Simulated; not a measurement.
# KIn3Ga2Pt8, a composed functional: a self-consistent calculation at fixed positions

Program: an electronic-structure code (development build), plane waves with its own PAW datasets. The cell is a known structure type with other elements put in, then strained and with its atoms displaced. It was generated, and needn't be a real material.

## Input

Lengths are in Å, energies in eV and positions fractional. Keys for the starting density, mixing and convergence are left out.

```yaml
crystal:
  lattice:
    - [3.771203, 6.56118, -0.021172]
    - [-3.789642, 6.571826, 0.021304]
    - [-0.034206, 6.2e-05, 6.052352]
  atoms:
    - { symbol: K, position: [0.009636, 0.992785, 0.503054] }
    - { symbol: In, position: [0.505004, 0.492502, 0.989572] }
    - { symbol: In, position: [0.000987, 0.507862, 0.996199] }
    - { symbol: In, position: [0.502507, 0.994047, 0.014401] }
    - { symbol: Ga, position: [0.663081, 0.671352, 0.604229] }
    - { symbol: Ga, position: [0.318755, 0.341298, 0.404864] }
    - { symbol: Pt, position: [0.659372, 0.66756, 0.230925] }
    - { symbol: Pt, position: [0.335525, 0.326975, 0.757958] }
    - { symbol: Pt, position: [0.828195, 0.356627, 0.763468] }
    - { symbol: Pt, position: [0.825587, 0.818426, 0.773294] }
    - { symbol: Pt, position: [0.362642, 0.810793, 0.761228] }
    - { symbol: Pt, position: [0.184524, 0.646168, 0.241991] }
    - { symbol: Pt, position: [0.652872, 0.183957, 0.238077] }
    - { symbol: Pt, position: [0.183138, 0.181675, 0.242951] }
kpoints:
  mp_grid: { grid: [3, 3, 3], shift: [0.5, 0.0, 0.0] }
magnetization:
  spin_polarized: false
scf:
  occupations: { method: gaussian, width: 0.0108 }
  lower_state_search: "off"
hamiltonian:
  pseudopotentials: { kind: paw }
  xc: { exchange: r2scan, correlation: pbesol }
basis:
  ecutwfc: 500
```

## Result

- Free energy: -126395.8619 eV per cell, -9028.2759 eV per atom (its zero depends on the PAW datasets)
- Energy extrapolated to zero smearing: -126395.8617 eV per cell
- Valence electrons: 218
- k-points at the start of the run: 14
- Spin: not polarised

Electrons near each atom are the smooth valence density's integral over a sphere (radii in Å: K 1.40, In 1.40, Ga 1.40, Pt 1.40). The spheres may overlap, only waves up to 11 Å⁻¹ are summed, and the values aren't ionic charges.

| Atom | Electrons |
|---|---|
| K 1 | 8.10 |
| In 2 | 11.93 |
| In 3 | 11.91 |
| In 4 | 11.86 |
| Ga 5 | 13.16 |
| Ga 6 | 13.33 |
| Pt 7 | 17.17 |
| Pt 8 | 17.22 |
| Pt 9 | 17.13 |
| Pt 10 | 17.17 |
| Pt 11 | 17.21 |
| Pt 12 | 17.14 |
| Pt 13 | 17.05 |
| Pt 14 | 17.20 |

Long-wave Fourier components of the smooth valence density, as its integral over the cell times exp(-iG·r), in electrons:

| h k l | d, Å | Re | Im |
|---|---|---|---|
| 1 1 0 | 6.566 | -22.5 | -0.91 |
| 0 1 0 | 6.560 | -25.1 | 1.39 |
| 1 0 0 | 6.544 | -23.5 | -0.87 |
| 0 0 1 | 6.052 | 16.9 | 0.57 |
| 0 1 1 | 4.470 | -23.4 | 0.03 |
| 1 0 -1 | 4.465 | 7.01 | 3.59 |
| 1 1 -1 | 4.450 | -22.8 | 1.10 |
| 1 1 1 | 4.450 | 6.29 | -0.61 |
| 0 1 -1 | 4.427 | 7.54 | 3.53 |
| 1 0 1 | 4.422 | -24.2 | 4.84 |
| 1 2 0 | 3.793 | 18.5 | 0.73 |
| 2 1 0 | 3.784 | 18.1 | 4.30 |
| 1 -1 0 | 3.780 | 18.5 | 2.43 |
| 2 2 0 | 3.283 | -21.8 | 0.89 |

This state isn't known to be the ground state.
